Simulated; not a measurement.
# Hf2Ge2Te8Se, r2SCAN: a self-consistent calculation at fixed positions

Program: an electronic-structure code (development build), plane waves with its own PAW datasets. The cell is a crystal's, with a point defect. It was generated, and needn't be a real material.

## Input

Lengths are in Å, energies in eV and positions fractional. Keys for the starting density, mixing and convergence are left out.

```yaml
crystal:
  lattice:
    - [3.996916, -0.007509, -0.00223]
    - [2.013509, -7.956983, 0.022464]
    - [0.00615, 0.032437, -11.145967]
  atoms:
    - { symbol: Hf, position: [0.546109, 0.719903, 0.770751] }
    - { symbol: Hf, position: [0.394097, 0.302858, 0.250362] }
    - { symbol: Ge, position: [0.226014, 0.553717, 0.461616] }
    - { symbol: Ge, position: [0.799693, 0.433628, 0.972687] }
    - { symbol: Te, position: [0.960305, 0.974593, 0.747552] }
    - { symbol: Te, position: [0.984791, 0.059691, 0.222931] }
    - { symbol: Te, position: [0.110759, 0.821616, 0.95494] }
    - { symbol: Te, position: [0.869546, 0.217111, 0.457799] }
    - { symbol: Te, position: [0.276173, 0.449577, 0.691239] }
    - { symbol: Te, position: [0.683909, 0.554124, 0.202646] }
    - { symbol: Te, position: [0.367374, 0.189164, 0.984912] }
    - { symbol: Te, position: [0.561409, 0.777817, 0.48533] }
    - { symbol: Se, position: [0.084504, 0.723583, 0.2378] }
kpoints:
  mp_grid: { grid: [5, 3, 2], shift: [0.5, 0.0, 0.0] }
magnetization:
  spin_polarized: false
scf:
  occupations: { method: fermi_dirac }
  lower_state_search: "off"
hamiltonian:
  pseudopotentials: { kind: paw }
  xc: r2scan
basis:
  ecutwfc: 500
```

## Result

- Free energy: -101508.6729 eV per cell, -7808.3595 eV per atom (its zero depends on the PAW datasets)
- Energy extrapolated to zero smearing: -101508.5969 eV per cell
- Valence electrons: 224
- k-points at the start of the run: 16
- Spin: not polarised

Electrons near each atom are the smooth valence density's integral over a sphere (radii in Å: Hf 1.40, Ge 1.40, Te 1.40, Se 1.40). The spheres may overlap, only waves up to 11 Å⁻¹ are summed, and the values aren't ionic charges.

| Atom | Electrons |
|---|---|
| Hf 1 | 23.89 |
| Hf 2 | 24.01 |
| Ge 3 | 12.86 |
| Ge 4 | 12.69 |
| Te 5 | 14.24 |
| Te 6 | 14.23 |
| Te 7 | 14.27 |
| Te 8 | 14.06 |
| Te 9 | 14.17 |
| Te 10 | 14.45 |
| Te 11 | 14.12 |
| Te 12 | 14.15 |
| Se 13 | 15.31 |

Long-wave Fourier components of the smooth valence density, as its integral over the cell times exp(-iG·r), in electrons:

| h k l | d, Å | Re | Im |
|---|---|---|---|
| 0 0 1 | 11.146 | 5.73 | -16.3 |
| 0 1 0 | 7.953 | -21.5 | 11.6 |
| 0 1 -1 | 6.492 | 40.4 | -13.2 |
| 0 1 1 | 6.456 | -23.9 | 4.56 |
| 0 0 2 | 5.573 | -33.8 | 11.2 |
| 0 1 -2 | 4.577 | 7.19 | -18.8 |
| 0 1 2 | 4.551 | -3.12 | -6.24 |
| 0 2 0 | 3.977 | -29.9 | -2.05 |
| 1 1 0 | 3.880 | 22.8 | 5.08 |
| 1 0 0 | 3.873 | -5.14 | -13.5 |
| 0 2 -1 | 3.752 | 15.7 | -3.26 |
| 0 2 1 | 3.738 | -12.1 | 20.3 |
| 0 0 3 | 3.715 | -12.8 | 12.5 |
| 1 1 -1 | 3.665 | -23.5 | -4.24 |

This state isn't known to be the ground state.
